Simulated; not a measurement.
# O6H6Y2, r2SCAN: a self-consistent calculation at fixed positions

Program: an electronic-structure code (development build), plane waves with its own PAW datasets. The cell is a slab in vacuum. It was generated, and needn't be a real material.

## Input

Lengths are in Å, energies in eV and positions fractional. Keys for the starting density, mixing and convergence are left out.

```yaml
crystal:
  lattice:
    - [9.425313, 0.0, 0.0]
    - [-2.155158, 5.965565, 0.0]
    - [0.0, 0.0, 14.529766]
  atoms:
    - { symbol: O, position: [0.115893, 0.175068, 0.130534] }
    - { symbol: O, position: [0.845589, 0.279181, 0.112665] }
    - { symbol: O, position: [0.537268, 0.00444, 0.067887] }
    - { symbol: O, position: [0.36681, 0.564954, 0.113317] }
    - { symbol: O, position: [0.636386, 0.466678, 0.133025] }
    - { symbol: O, position: [0.251241, 0.893602, 0.033483] }
    - { symbol: H, position: [0.075611, 0.057104, 0.086597] }
    - { symbol: H, position: [0.85902, 0.128483, 0.118332] }
    - { symbol: H, position: [0.609894, 0.99022, 0.119095] }
    - { symbol: H, position: [0.725478, 0.846542, 0.011301] }
    - { symbol: H, position: [0.620226, 0.606991, 0.126693] }
    - { symbol: H, position: [0.870528, 0.751027, 0.126712] }
    - { symbol: "Y", position: [0.098748, 0.548956, 0.108782] }
    - { symbol: "Y", position: [0.377948, 0.183111, 0.132994] }
kpoints:
  mp_grid: { grid: [2, 3, 1], shift: [0.5, 0.5, 0.0] }
magnetization:
  spin_polarized: false
scf:
  occupations: { method: fermi_dirac, width: 0.1482 }
  lower_state_search: "off"
hamiltonian:
  pseudopotentials: { kind: paw }
  xc: r2scan
basis:
  ecutwfc: 500
```

## Result

- Free energy: -11218.7148 eV per cell, -801.3368 eV per atom (its zero depends on the PAW datasets)
- Energy extrapolated to zero smearing: -11218.4306 eV per cell
- Valence electrons: 64
- k-points at the start of the run: 3
- Spin: not polarised

Electrons near each atom are the smooth valence density's integral over a sphere (radii in Å: O 0.95, H 0.66, Y 1.40). The spheres may overlap, only waves up to 11 Å⁻¹ are summed, and the values aren't ionic charges.

| Atom | Electrons |
|---|---|
| O 1 | 5.82 |
| O 2 | 5.69 |
| O 3 | 5.60 |
| O 4 | 5.41 |
| O 5 | 5.69 |
| O 6 | 5.46 |
| H 7 | 1.07 |
| H 8 | 0.96 |
| H 9 | 0.90 |
| H 10 | 0.37 |
| H 11 | 1.09 |
| H 12 | 0.45 |
| Y 13 | 8.57 |
| Y 14 | 8.66 |

Long-wave Fourier components of the smooth valence density, as its integral over the cell times exp(-iG·r), in electrons:

| h k l | d, Å | Re | Im |
|---|---|---|---|
| 0 0 1 | 14.530 | 48.3 | -37.7 |
| 1 0 0 | 8.865 | -4.60 | -12.5 |
| 1 0 1 | 7.567 | -9.85 | -7.72 |
| 1 0 -1 | 7.567 | 2.54 | -12.2 |
| 0 0 2 | 7.265 | 12.5 | -52.5 |
| 1 -1 0 | 5.979 | -7.36 | -2.59 |
| 0 1 0 | 5.966 | -1.80 | -10.2 |
| 1 0 2 | 5.619 | -10.4 | -1.30 |
| 1 0 -2 | 5.619 | 7.09 | -7.33 |
| 1 -1 1 | 5.529 | -9.21 | -0.75 |
| 1 -1 -1 | 5.529 | -6.97 | -2.63 |
| 0 1 1 | 5.519 | -8.90 | -0.79 |
| 0 1 -1 | 5.519 | 10.3 | -10.4 |
| 0 0 3 | 4.843 | -19.7 | -39.3 |

This state isn't known to be the ground state.
